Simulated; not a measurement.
# CrCo, PBE: a self-consistent calculation at fixed positions

Program: an electronic-structure code (development build), plane waves with its own PAW datasets. The cell is a known structure type with other elements put in, at an estimated volume. It was generated, and needn't be a real material.

## Input

Lengths are in Å, energies in eV and positions fractional. Keys for the starting density, mixing and convergence are left out.

```yaml
crystal:
  lattice:
    - [2.54499416, 0.0, 0.0]
    - [-1.27249708, 2.2040296, 0.0]
    - [0.0, 0.0, 4.12289054]
  atoms:
    - { symbol: Cr, position: [0.333333333, 0.666666667, 0.25], spin: 1.82, spin_axis: [0.36491, -0.27831, 0.88847] }
    - { symbol: Co, position: [0.666666667, 0.333333333, 0.75], spin: 1.82, spin_axis: [-0.98554, 0.11891, -0.12074] }
kpoints:
  mp_grid: { grid: [8, 8, 5], shift: [0.0, 0.0, 0.5] }
magnetization:
  noncollinear: true
  spin_orbit: false
scf:
  occupations: { method: fermi_dirac, width: 0.0861 }
hamiltonian:
  pseudopotentials: { kind: paw }
  xc: pbe
basis:
  ecutwfc: 420
```

## Result

The moments were held by a constraint that the input above leaves out: spin_locking {"lock_directions": true}.

- Free energy: -8503.6532 eV per cell, -4251.8266 eV per atom (its zero depends on the PAW datasets)
- Energy extrapolated to zero smearing: -8503.6163 eV per cell
- Valence electrons: 31
- k-points at the start of the run: 30
- Spin: spinor wavefunctions, with every site's spin moment under 0.01 μB

Electrons near each atom are the smooth valence density's integral over a sphere (radii in Å: Cr 1.40, Co 1.39). The spheres may overlap, only waves up to 11 Å⁻¹ are summed, and the values aren't ionic charges.

| Atom | Electrons |
|---|---|
| Cr 1 | 13.82 |
| Co 2 | 17.05 |

Long-wave Fourier components of the smooth valence density, as its integral over the cell times exp(-iG·r), in electrons:

| h k l | d, Å | Re | Im |
|---|---|---|---|
| 0 0 1 | 4.123 | 0.00 | 3.20 |
| 0 1 0 | 2.204 | -8.77 | -2.68 |
| 1 0 0 | 2.204 | -8.77 | 2.68 |
| 1 -1 0 | 2.204 | -8.77 | -2.68 |
| 0 0 2 | 2.061 | -16.5 | 0.00 |
| 0 1 1 | 1.944 | 13.5 | -1.48 |
| 0 1 -1 | 1.944 | -13.5 | 1.48 |
| 1 0 1 | 1.944 | -13.5 | -1.48 |
| 1 0 -1 | 1.944 | 13.5 | 1.48 |
| 1 -1 1 | 1.944 | 13.5 | -1.48 |
| 1 -1 -1 | 1.944 | -13.5 | 1.48 |
| 0 1 2 | 1.506 | 5.80 | 2.23 |
| 0 1 -2 | 1.506 | 5.80 | 2.23 |
| 1 0 2 | 1.506 | 5.80 | -2.23 |
